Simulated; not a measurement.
# Rh6As4Yb, r2SCAN: a self-consistent calculation at fixed positions

Program: an electronic-structure code (development build), plane waves with its own PAW datasets. The cell is a slab in vacuum. It was generated, and needn't be a real material.

## Input

Lengths are in Å, energies in eV and positions fractional. Keys for the starting density, mixing and convergence are left out.

```yaml
crystal:
  lattice:
    - [7.179977, 0.0, 0.0]
    - [-3.625832, 7.073717, 0.0]
    - [0.0, 0.0, 19.66699257]
  atoms:
    - { symbol: Rh, position: [0.674273, 0.954015, 0.56778228] }
    - { symbol: Rh, position: [0.762086, 0.521489, 0.46852421] }
    - { symbol: Rh, position: [0.278381, 0.959085, 0.56780377] }
    - { symbol: As, position: [0.12085, 0.674177, 0.50301903] }
    - { symbol: As, position: [0.175789, 0.346092, 0.43219623] }
    - { symbol: As, position: [0.560197, 0.672287, 0.5019595] }
    - { symbol: As, position: [0.592477, 0.196114, 0.51041161] }
    - { symbol: Yb, position: [0.969068, 0.947505, 0.45303769] }
    - { symbol: Rh, position: [0.360726, 0.324262, 0.5444102] }
    - { symbol: Rh, position: [0.441039, 0.888302, 0.44305132] }
    - { symbol: Rh, position: [0.96356, 0.337181, 0.54218631] }
kpoints:
  mp_grid: { grid: [3, 3, 1], shift: [0.5, 0.5, 0.0] }
magnetization:
  spin_polarized: false
scf:
  occupations: { method: fermi_dirac }
  lower_state_search: standard
hamiltonian:
  pseudopotentials: { kind: paw }
  xc: r2scan
efield:
  axis: 3
  dipole_correction: true
basis:
  ecutwfc: 500
```

## Result

- Free energy: -71750.7554 eV per cell, -6522.7959 eV per atom (its zero depends on the PAW datasets)
- Energy extrapolated to zero smearing: -71750.5140 eV per cell
- Valence electrons: 186
- k-points at the start of the run: 5
- Spin: not polarised

Electrons near each atom are the smooth valence density's integral over a sphere (radii in Å: Rh 1.40, As 1.40, Yb 1.40). The spheres may overlap, only waves up to 11 Å⁻¹ are summed, and the values aren't ionic charges.

| Atom | Electrons |
|---|---|
| Rh 1 | 16.15 |
| Rh 2 | 16.34 |
| Rh 3 | 16.19 |
| As 4 | 14.31 |
| As 5 | 13.84 |
| As 6 | 14.28 |
| As 7 | 14.44 |
| Yb 8 | 21.98 |
| Rh 9 | 16.14 |
| Rh 10 | 16.17 |
| Rh 11 | 16.14 |

Long-wave Fourier components of the smooth valence density, as its integral over the cell times exp(-iG·r), in electrons:

| h k l | d, Å | Re | Im |
|---|---|---|---|
| 0 0 1 | 19.667 | -176 | 2.18 |
| 0 0 2 | 9.834 | 148 | -3.58 |
| 0 1 0 | 7.074 | 15.8 | 0.50 |
| 0 1 1 | 6.656 | -7.52 | 3.71 |
| 0 1 -1 | 6.656 | -18.5 | -5.38 |
| 0 0 3 | 6.556 | -108 | 3.72 |
| 1 -1 0 | 6.416 | -3.97 | 3.41 |
| 1 0 0 | 6.389 | -4.48 | -4.87 |
| 1 -1 1 | 6.099 | 4.80 | -9.34 |
| 1 -1 -1 | 6.099 | 2.88 | 5.16 |
| 1 0 1 | 6.077 | 4.02 | -3.88 |
| 1 0 -1 | 6.077 | 4.42 | 10.7 |
| 0 1 2 | 5.742 | -5.53 | -5.42 |
| 0 1 -2 | 5.742 | 16.2 | 8.96 |

This state isn't known to be the ground state.
